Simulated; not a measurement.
# Cl12Sb2Mn, r2SCAN: a self-consistent calculation at fixed positions

Program: an electronic-structure code (development build), plane waves with its own PAW datasets. The cell is a known structure type with other elements put in, then strained and with its atoms displaced. It was generated, and needn't be a real material.

## Input

Lengths are in Å, energies in eV and positions fractional. Keys for the starting density, mixing and convergence are left out.

```yaml
crystal:
  lattice:
    - [6.288117, -0.008439, -0.161836]
    - [3.102367, 5.975479, -0.198573]
    - [-0.112738, 3.069684, 10.358672]
  atoms:
    - { symbol: Cl, position: [0.97303, 0.240454, 0.558539] }
    - { symbol: Cl, position: [0.027019, 0.771099, 0.418368] }
    - { symbol: Cl, position: [0.972119, 0.215778, 0.855161] }
    - { symbol: Cl, position: [0.02024, 0.780915, 0.131241] }
    - { symbol: Sb, position: [0.209997, 0.99849, 0.763106] }
    - { symbol: Sb, position: [0.784806, 0.01045, 0.233468] }
    - { symbol: Cl, position: [0.533845, 0.770534, 0.941389] }
    - { symbol: Cl, position: [0.465789, 0.236648, 0.066887] }
    - { symbol: Mn, position: [0.494611, 0.502296, 0.492816] }
    - { symbol: Cl, position: [0.470289, 0.781494, 0.63835] }
    - { symbol: Cl, position: [0.524514, 0.21944, 0.362319] }
    - { symbol: Cl, position: [0.049157, 0.759848, 0.791571] }
    - { symbol: Cl, position: [0.943876, 0.22743, 0.208013] }
    - { symbol: Cl, position: [0.413777, 0.227405, 0.676782] }
    - { symbol: Cl, position: [0.59673, 0.766046, 0.29788] }
kpoints:
  mp_grid: { grid: [3, 3, 2], shift: [0.5, 0.5, 0.0] }
magnetization:
  spin_polarized: false
scf:
  occupations: { method: fermi_dirac, width: 0.098 }
  lower_state_search: "off"
hamiltonian:
  pseudopotentials: { kind: paw }
  xc: r2scan
basis:
  ecutwfc: 500
```

## Result

- Free energy: -29911.1083 eV per cell, -1994.0739 eV per atom (its zero depends on the PAW datasets)
- Energy extrapolated to zero smearing: -29910.9860 eV per cell
- Valence electrons: 129
- k-points at the start of the run: 10
- Spin: not polarised

Electrons near each atom are the smooth valence density's integral over a sphere (radii in Å: Cl 1.28, Sb 1.40, Mn 1.40). The spheres may overlap, only waves up to 11 Å⁻¹ are summed, and the values aren't ionic charges.

| Atom | Electrons |
|---|---|
| Cl 1 | 6.26 |
| Cl 2 | 6.35 |
| Cl 3 | 6.48 |
| Cl 4 | 6.39 |
| Sb 5 | 13.66 |
| Sb 6 | 13.84 |
| Cl 7 | 6.20 |
| Cl 8 | 6.26 |
| Mn 9 | 13.73 |
| Cl 10 | 6.28 |
| Cl 11 | 6.29 |
| Cl 12 | 6.30 |
| Cl 13 | 6.43 |
| Cl 14 | 6.24 |
| Cl 15 | 6.24 |

Long-wave Fourier components of the smooth valence density, as its integral over the cell times exp(-iG·r), in electrons:

| h k l | d, Å | Re | Im |
|---|---|---|---|
| 0 0 1 | 10.411 | -12.8 | -1.82 |
| 0 1 0 | 5.767 | 21.2 | -0.41 |
| 0 1 1 | 5.729 | 14.4 | 1.89 |
| 1 1 0 | 5.524 | 20.1 | 0.75 |
| 1 0 0 | 5.516 | -6.10 | 0.28 |
| 1 0 -1 | 5.226 | -16.9 | 0.32 |
| 0 0 2 | 5.206 | -17.0 | -0.24 |
| 1 1 1 | 5.087 | 18.4 | -0.78 |
| 1 1 -1 | 4.695 | -39.8 | 1.17 |
| 1 0 1 | 4.585 | 41.9 | 2.08 |
| 0 1 -1 | 4.558 | 15.3 | 1.03 |
| 0 1 2 | 4.503 | -42.6 | -1.96 |
| 1 0 -2 | 4.123 | -18.3 | -2.14 |
| 1 1 2 | 3.985 | 9.08 | 2.06 |

This state isn't known to be the ground state.
